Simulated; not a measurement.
# Zn4Ni4Be, PBE: a self-consistent calculation at fixed positions

Program: an electronic-structure code (development build), plane waves with its own PAW datasets. The cell is a crystal's, with a point defect. It was generated, and needn't be a real material.

## Input

Lengths are in Å, energies in eV and positions fractional. Keys for the starting density, mixing and convergence are left out.

```yaml
crystal:
  lattice:
    - [-2.839379, 2.789667, 5.635045]
    - [2.684657, -2.792547, 5.559124]
    - [2.848161, 2.87725, -0.0394]
  atoms:
    - { symbol: Zn, position: [0.119077, 0.13338, 0.495289] }
    - { symbol: Zn, position: [0.124567, 0.626194, 0.005356] }
    - { symbol: Zn, position: [0.620303, 0.122356, 0.999851] }
    - { symbol: Zn, position: [0.620373, 0.633202, 0.495425] }
    - { symbol: Ni, position: [0.002172, 0.996514, 0.994435] }
    - { symbol: Ni, position: [0.991487, 0.510492, 0.493737] }
    - { symbol: Ni, position: [0.499148, 0.996815, 0.515008] }
    - { symbol: Ni, position: [0.493707, 0.500207, 0.001482] }
    - { symbol: Be, position: [0.273266, 0.693745, 0.499892] }
kpoints:
  mp_grid: { grid: [3, 3, 5], shift: [0.5, 0.5, 0.0] }
magnetization:
  spin_polarized: false
scf:
  occupations: { method: fermi_dirac }
  lower_state_search: "off"
hamiltonian:
  pseudopotentials: { kind: paw }
  xc: pbe
basis:
  ecutwfc: 420
```

## Result

- Free energy: -36721.4060 eV per cell, -4080.1562 eV per atom (its zero depends on the PAW datasets)
- Energy extrapolated to zero smearing: -36721.2976 eV per cell
- Valence electrons: 122
- k-points at the start of the run: 23
- Spin: not polarised

Electrons near each atom are the smooth valence density's integral over a sphere (radii in Å: Zn 1.40, Ni 1.38, Be 1.31). The spheres may overlap, only waves up to 11 Å⁻¹ are summed, and the values aren't ionic charges.

| Atom | Electrons |
|---|---|
| Zn 1 | 11.18 |
| Zn 2 | 11.39 |
| Zn 3 | 11.17 |
| Zn 4 | 11.32 |
| Ni 5 | 17.29 |
| Ni 6 | 17.34 |
| Ni 7 | 17.33 |
| Ni 8 | 17.36 |
| Be 9 | 1.63 |

Long-wave Fourier components of the smooth valence density, as its integral over the cell times exp(-iG·r), in electrons:

| h k l | d, Å | Re | Im |
|---|---|---|---|
| 1 0 0 | 6.487 | -0.38 | -1.73 |
| 0 1 0 | 6.370 | -0.33 | 3.42 |
| 1 1 0 | 5.596 | 0.47 | 0.84 |
| 0 0 1 | 4.048 | -0.87 | 0.34 |
| 1 -1 0 | 3.926 | -0.77 | 0.41 |
| 0 1 -1 | 3.447 | 0.21 | -4.19 |
| 1 0 -1 | 3.438 | 0.05 | 0.49 |
| 1 0 1 | 3.430 | -0.34 | -2.56 |
| 2 1 0 | 3.395 | 0.70 | -2.57 |
| 0 1 1 | 3.386 | 0.64 | 1.43 |
| 1 2 0 | 3.344 | -0.87 | -0.93 |
| 1 1 -1 | 3.311 | 56.2 | 36.4 |
| 1 1 1 | 3.249 | 55.4 | 35.2 |
| 2 0 0 | 3.244 | 57.3 | -32.3 |

This state isn't known to be the ground state.
